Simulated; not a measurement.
# B6Zr, a composed functional: a self-consistent calculation at fixed positions

Program: an electronic-structure code (development build), plane waves with its own PAW datasets. The cell is a known structure type with other elements put in, at an estimated volume. It was generated, and needn't be a real material.

## Input

Lengths are in Å, energies in eV and positions fractional. Keys for the starting density, mixing and convergence are left out.

```yaml
crystal:
  lattice:
    - [3.818902, 0.0, 0.0]
    - [0.0, 3.818902, 0.0]
    - [0.0, 0.0, 3.818902]
  atoms:
    - { symbol: B, position: [0.197, 0.5, 0.5] }
    - { symbol: B, position: [0.5, 0.197, 0.5] }
    - { symbol: B, position: [0.803, 0.5, 0.5] }
    - { symbol: B, position: [0.5, 0.803, 0.5] }
    - { symbol: B, position: [0.5, 0.5, 0.197] }
    - { symbol: B, position: [0.5, 0.5, 0.803] }
    - { symbol: Zr, position: [0.0, 0.0, 0.0] }
kpoints:
  mp_grid: { grid: [3, 3, 3], shift: [0, 0, 0] }
magnetization:
  spin_polarized: false
scf:
  occupations: { method: fermi_dirac }
hamiltonian:
  pseudopotentials: { kind: paw }
  xc: { preset: r2scan0, exx: 0.172 }
basis:
  ecutwfc: 500
```

## Result

The hybrid ran on the mesh above. Its free energy and density were then corrected to a 5×5×5 mesh, by adding the change that an r2SCAN run showed between the two meshes.

- Free energy: -5132.9996 eV per cell, -733.2857 eV per atom (its zero depends on the PAW datasets)
- Valence electrons: 30
- k-points at the start of the run: 4
- Spin: not polarised

Electrons near each atom are the smooth valence density's integral over a sphere (radii in Å: B 1.15, Zr 1.40). The spheres may overlap, only waves up to 11 Å⁻¹ are summed, and the values aren't ionic charges.

| Atom | Electrons |
|---|---|
| B 1 | 4.28 |
| B 2 | 4.28 |
| B 3 | 4.28 |
| B 4 | 4.28 |
| B 5 | 4.28 |
| B 6 | 4.28 |
| Zr 7 | 9.82 |

Long-wave Fourier components of the smooth valence density, as its integral over the cell times exp(-iG·r), in electrons:

| h k l | d, Å | Re | Im |
|---|---|---|---|
| 0 0 1 | 3.819 | 0.89 | 0.00 |
| 0 1 0 | 3.819 | 0.89 | 0.00 |
| 1 0 0 | 3.819 | 0.89 | 0.00 |
| 0 1 1 | 2.700 | 5.91 | 0.00 |
| 0 1 -1 | 2.700 | 5.91 | 0.00 |
| 1 0 1 | 2.700 | 5.91 | 0.00 |
| 1 0 -1 | 2.700 | 5.91 | 0.00 |
| 1 1 0 | 2.700 | 5.91 | 0.00 |
| 1 -1 0 | 2.700 | 5.91 | 0.00 |
| 1 1 1 | 2.205 | 5.39 | 0.00 |
| 1 1 -1 | 2.205 | 5.39 | 0.00 |
| 1 -1 1 | 2.205 | 5.39 | 0.00 |
| 1 -1 -1 | 2.205 | 5.39 | 0.00 |
| 0 0 2 | 1.909 | 4.23 | 0.00 |

This state isn't known to be the ground state.
